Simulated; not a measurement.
# Th2O2Te2, ωPBEh: a self-consistent calculation at fixed positions

Program: an electronic-structure code (development build), plane waves with its own PAW datasets. The cell matches entry 9009187 of the Crystallography Open Database, at 1.043 times its volume per atom.

## Input

Lengths are in Å, energies in eV and positions fractional. Keys for the starting density, mixing and convergence are left out.

```yaml
crystal:
  lattice:
    - [4.176182, 0.0, 0.0]
    - [0.0, 4.176182, 0.0]
    - [0.0, 0.0, 7.655658]
  atoms:
    - { symbol: Th, position: [0.0, 0.5, 0.18] }
    - { symbol: Th, position: [0.5, 0.0, 0.82] }
    - { symbol: O, position: [0.0, 0.0, 0.0] }
    - { symbol: O, position: [0.5, 0.5, 0.0] }
    - { symbol: Te, position: [0.0, 0.5, 0.63] }
    - { symbol: Te, position: [0.5, 0.0, 0.37] }
kpoints:
  mp_grid: { grid: [3, 3, 1], shift: [0, 0, 0] }
magnetization:
  spin_polarized: false
scf:
  occupations: { method: fermi_dirac }
hamiltonian:
  pseudopotentials: { kind: paw }
  xc: wpbeh
basis:
  ecutwfc: 420
```

## Result

The hybrid ran on the mesh above. Its free energy and density were then corrected to a 4×4×3 mesh, by adding the change that a PBE run showed between the two meshes.

- Free energy: -41551.5754 eV per cell, -6925.2626 eV per atom (its zero depends on the PAW datasets)
- Valence electrons: 68
- k-points at the start of the run: 3
- Spin: not polarised

Electrons near each atom are the smooth valence density's integral over a sphere (radii in Å: Th 1.40, O 0.95, Te 1.40). The spheres may overlap, only waves up to 11 Å⁻¹ are summed, and the values aren't ionic charges.

| Atom | Electrons |
|---|---|
| Th 1 | 8.36 |
| Th 2 | 8.36 |
| O 3 | 5.71 |
| O 4 | 5.71 |
| Te 5 | 14.27 |
| Te 6 | 14.27 |

Long-wave Fourier components of the smooth valence density, as its integral over the cell times exp(-iG·r), in electrons:

| h k l | d, Å | Re | Im |
|---|---|---|---|
| 0 0 1 | 7.656 | -0.14 | 0.00 |
| 0 0 2 | 3.828 | 1.50 | 0.00 |
| 0 1 1 | 3.666 | 0.00 | -6.53 |
| 0 1 -1 | 3.666 | 0.00 | 6.53 |
| 1 0 1 | 3.666 | 0.00 | 6.53 |
| 1 0 -1 | 3.666 | 0.00 | -6.53 |
| 1 1 0 | 2.953 | -16.8 | 0.00 |
| 1 -1 0 | 2.953 | -16.8 | 0.00 |
| 0 1 2 | 2.822 | 0.00 | 22.9 |
| 0 1 -2 | 2.822 | 0.00 | -22.9 |
| 1 0 2 | 2.822 | 0.00 | -22.9 |
| 1 0 -2 | 2.822 | 0.00 | 22.9 |
| 1 1 1 | 2.755 | 17.8 | 0.00 |
| 1 1 -1 | 2.755 | 17.8 | 0.00 |

This state isn't known to be the ground state.
